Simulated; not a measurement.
# MgBeCl6, Hartree-Fock: a self-consistent calculation at fixed positions

Program: an electronic-structure code (development build), plane waves with its own PAW datasets. The cell is a known structure type with other elements put in, at an estimated volume. It was generated, and needn't be a real material.

## Input

Lengths are in Å, energies in eV and positions fractional. Keys for the starting density, mixing and convergence are left out.

```yaml
crystal:
  lattice:
    - [3.126954, 5.416039, 0.0]
    - [-3.126954, 5.416039, 0.0]
    - [-3.126954, 1.805342, 5.543142]
  atoms:
    - { symbol: Mg, position: [0.0, 0.0, 0.0] }
    - { symbol: Be, position: [0.5, 0.0, 0.5] }
    - { symbol: Cl, position: [0.239, 0.859, 0.76] }
    - { symbol: Cl, position: [0.902, 0.479, 0.76] }
    - { symbol: Cl, position: [0.619, 0.142, 0.76] }
    - { symbol: Cl, position: [0.761, 0.141, 0.24] }
    - { symbol: Cl, position: [0.098, 0.521, 0.24] }
    - { symbol: Cl, position: [0.381, 0.858, 0.24] }
kpoints:
  mp_grid: { grid: [2, 3, 2], shift: [0, 0, 0] }
magnetization:
  spin_polarized: false
scf:
  occupations: { method: fermi_dirac }
hamiltonian:
  pseudopotentials: { kind: paw }
  xc: hf
basis:
  ecutwfc: 420
```

## Result

The hybrid ran on the mesh above. Its free energy and density were then corrected to a 4×4×3 mesh, by adding the change that a PBE run showed between the two meshes.

- Free energy: -8394.1358 eV per cell, -1049.2670 eV per atom (its zero depends on the PAW datasets)
- Valence electrons: 54
- k-points at the start of the run: 8
- Spin: not polarised

Electrons near each atom are the smooth valence density's integral over a sphere (radii in Å: Mg 1.40, Be 1.31, Cl 1.28). The spheres may overlap, only waves up to 11 Å⁻¹ are summed, and the values aren't ionic charges.

| Atom | Electrons |
|---|---|
| Mg 1 | 9.41 |
| Be 2 | 0.92 |
| Cl 3 | 6.14 |
| Cl 4 | 6.06 |
| Cl 5 | 6.23 |
| Cl 6 | 6.14 |
| Cl 7 | 6.06 |
| Cl 8 | 6.23 |

Long-wave Fourier components of the smooth valence density, as its integral over the cell times exp(-iG·r), in electrons:

| h k l | d, Å | Re | Im |
|---|---|---|---|
| 0 0 1 | 5.543 | 9.77 | 0.00 |
| 1 1 0 | 5.150 | 9.37 | 0.00 |
| 1 0 0 | 5.150 | 8.95 | 0.00 |
| 0 1 1 | 5.150 | 9.37 | 0.00 |
| 1 1 1 | 4.538 | 11.3 | 0.00 |
| 1 0 -1 | 4.538 | 11.6 | 0.00 |
| 0 1 0 | 4.538 | 11.9 | 0.00 |
| 0 1 2 | 3.298 | 5.62 | 0.00 |
| 1 1 -1 | 3.298 | 5.74 | 0.00 |
| 1 0 1 | 3.298 | 5.64 | 0.00 |
| 2 1 0 | 3.127 | -3.20 | 0.00 |
| 1 2 1 | 3.127 | -3.18 | 0.00 |
| 1 -1 -1 | 3.127 | -3.11 | 0.00 |
| 1 1 2 | 2.834 | 6.06 | 0.00 |

This state isn't known to be the ground state.
